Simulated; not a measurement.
# Sn3SbSr2Cu2, r2SCAN with spin-orbit coupling: a self-consistent calculation at fixed positions

Program: an electronic-structure code (development build), plane waves with its own PAW datasets. The cell is a crystal's, with a point defect. It was generated, and needn't be a real material.

## Input

Lengths are in Å, energies in eV and positions fractional. Keys for the starting density, mixing and convergence are left out.

```yaml
crystal:
  lattice:
    - [4.531286, 0.07048, -0.056096]
    - [2.114891, -9.499401, -0.250286]
    - [0.055482, -0.102764, -4.464337]
  atoms:
    - { symbol: Sn, position: [0.099592, 0.921564, 0.690442] }
    - { symbol: Sb, position: [0.927029, 0.104872, 0.227572] }
    - { symbol: Sr, position: [0.411124, 0.201622, 0.770582] }
    - { symbol: Sr, position: [0.64166, 0.823814, 0.216208] }
    - { symbol: Sn, position: [0.710905, 0.511595, 0.707016] }
    - { symbol: Sn, position: [0.288496, 0.497865, 0.278332] }
    - { symbol: Cu, position: [0.19877, 0.684257, 0.714298] }
    - { symbol: Cu, position: [0.842125, 0.322104, 0.217988] }
kpoints:
  mp_grid: { grid: [4, 2, 4], shift: [0.5, 0.5, 0.0] }
magnetization:
  noncollinear: true
  spin_orbit: true
scf:
  occupations: { method: fermi_dirac, width: 0.0112 }
hamiltonian:
  pseudopotentials: { kind: paw_fr }
  xc: r2scan
basis:
  ecutwfc: 500
```

## Result

- Free energy: -44935.7211 eV per cell, -5616.9651 eV per atom (its zero depends on the PAW datasets)
- Energy extrapolated to zero smearing: -44935.7201 eV per cell
- Valence electrons: 115
- k-points at the start of the run: 16
- Spin: spinor wavefunctions, with every site's spin moment under 0.01 μB

Electrons near each atom are the smooth valence density's integral over a sphere (radii in Å: Sn 1.40, Sb 1.40, Sr 1.40, Cu 1.40). The spheres may overlap, only waves up to 11 Å⁻¹ are summed, and the values aren't ionic charges.

| Atom | Electrons |
|---|---|
| Sn 1 | 12.55 |
| Sb 2 | 13.65 |
| Sr 3 | 8.09 |
| Sr 4 | 8.05 |
| Sn 5 | 12.30 |
| Sn 6 | 12.30 |
| Cu 7 | 18.71 |
| Cu 8 | 18.97 |

Long-wave Fourier components of the smooth valence density, as its integral over the cell times exp(-iG·r), in electrons:

| h k l | d, Å | Re | Im |
|---|---|---|---|
| 0 1 0 | 9.523 | -12.2 | -1.86 |
| 0 2 0 | 4.762 | -0.96 | -1.13 |
| 0 0 1 | 4.460 | -5.11 | -1.60 |
| 1 0 0 | 4.438 | 18.4 | -1.37 |
| 1 1 0 | 4.374 | 35.3 | -4.03 |
| 0 1 1 | 4.114 | -26.5 | -9.07 |
| 0 1 -1 | 3.968 | 32.8 | -8.45 |
| 1 -1 0 | 3.744 | -13.6 | 4.03 |
| 1 2 0 | 3.632 | -16.7 | 0.56 |
| 0 2 1 | 3.334 | 8.73 | 1.52 |
| 0 2 -1 | 3.181 | -20.5 | 1.72 |
| 1 1 1 | 3.180 | -15.8 | -1.06 |
| 0 3 0 | 3.174 | 0.38 | 1.87 |
| 1 0 1 | 3.169 | 23.9 | 1.45 |

This state isn't known to be the ground state.
